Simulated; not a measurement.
# PdPtF6, PBE with spin-orbit coupling: a self-consistent calculation at fixed positions

Program: an electronic-structure code (development build), plane waves with its own PAW datasets. The cell is strained, with displaced atoms. It was generated, and needn't be a real material. It carries a charge of +2 e.

## Input

Lengths are in Å, energies in eV and positions fractional. Keys for the starting density, mixing and convergence are left out.

```yaml
crystal:
  lattice:
    - [5.268583, 0.046445, -0.13762]
    - [-2.594068, 4.524402, 0.024762]
    - [-0.157169, -3.079923, 4.801613]
  atoms:
    - { symbol: Pd, position: [0.995109, 0.993301, 0.961933], spin: 1, spin_axis: [-0.02754, -0.53971, 0.8414] }
    - { symbol: Pt, position: [0.505244, 0.049052, 0.508283] }
    - { symbol: F, position: [0.292679, 0.19427, 0.773715] }
    - { symbol: F, position: [0.618874, 0.876505, 0.730953] }
    - { symbol: F, position: [0.906936, 0.470995, 0.786254] }
    - { symbol: F, position: [0.742545, 0.825857, 0.254444] }
    - { symbol: F, position: [0.416049, 0.141979, 0.306863] }
    - { symbol: F, position: [0.108607, 0.525036, 0.277805] }
kpoints:
  mp_grid: { grid: [4, 5, 4], shift: [0.0, 0.0, 0.0] }
magnetization:
  noncollinear: true
  spin_orbit: true
scf:
  occupations: { method: fermi_dirac }
hamiltonian:
  pseudopotentials: { kind: paw_fr }
  xc: pbe
total_charge: 2
basis:
  ecutwfc: 420
```

## Result

- Free energy: -24380.9945 eV per cell, -3047.6243 eV per atom (its zero depends on the PAW datasets)
- Energy extrapolated to zero smearing: -24380.8948 eV per cell
- Valence electrons: 76
- k-points at the start of the run: 80
- Spin: spinor wavefunctions
- Total spin moment of the cell: about (-0.2, -0.8, 0.2) μB

Electrons near each atom are the smooth valence density's integral over a sphere (radii in Å: Pd 1.40, Pt 1.40, F 0.96). The spheres may overlap, only waves up to 11 Å⁻¹ are summed, and the values aren't ionic charges. The spin moments are the program's own, under a smooth weight round each atom that overlaps its neighbours', so an atom can show some of a neighbour's spin and they needn't add up to the total.

| Atom | Electrons | Spin moment (x, y, z), μB |
|---|---|---|
| Pd 1 | 16.59 | -0.31, -0.66, 0.04 |
| Pt 2 | 17.84 | 0.12, 0.07, 0.08 |
| F 3 | 6.55 | -0.02, -0.06, 0.02 |
| F 4 | 6.60 | -0.03, -0.10, 0.02 |
| F 5 | 6.56 | -0.01, -0.04, 0.01 |
| F 6 | 6.43 | -0.03, -0.05, 0.01 |
| F 7 | 7.03 | 0.08, 0.04, 0.04 |
| F 8 | 6.50 | -0.01, -0.04, 0.02 |

Long-wave Fourier components of the smooth valence density, as the integral over the cell of the density times exp(-iG·r), in electrons:

| h k l | d, Å | Re | Im |
|---|---|---|---|
| 0 0 1 | 4.767 | -1.70 | 4.39 |
| 0 1 -1 | 4.357 | -5.68 | 0.17 |
| 1 -1 0 | 4.357 | -0.68 | -3.37 |
| 1 0 0 | 4.299 | -1.12 | 1.74 |
| 1 0 -1 | 3.964 | 30.1 | -0.96 |
| 0 1 0 | 3.804 | 25.8 | -4.03 |
| 1 -1 1 | 3.761 | 25.5 | 5.27 |
| 1 -1 -1 | 2.855 | 20.3 | 0.25 |
| 0 1 -2 | 2.837 | 14.0 | -4.95 |
| 1 0 1 | 2.747 | 20.0 | 2.41 |
| 1 1 -1 | 2.646 | 9.11 | -5.28 |
| 2 -1 0 | 2.631 | 3.22 | 4.72 |
| 1 -2 1 | 2.607 | 1.82 | 8.59 |
| 1 0 -2 | 2.490 | -2.32 | -6.75 |

This state isn't known to be the ground state.
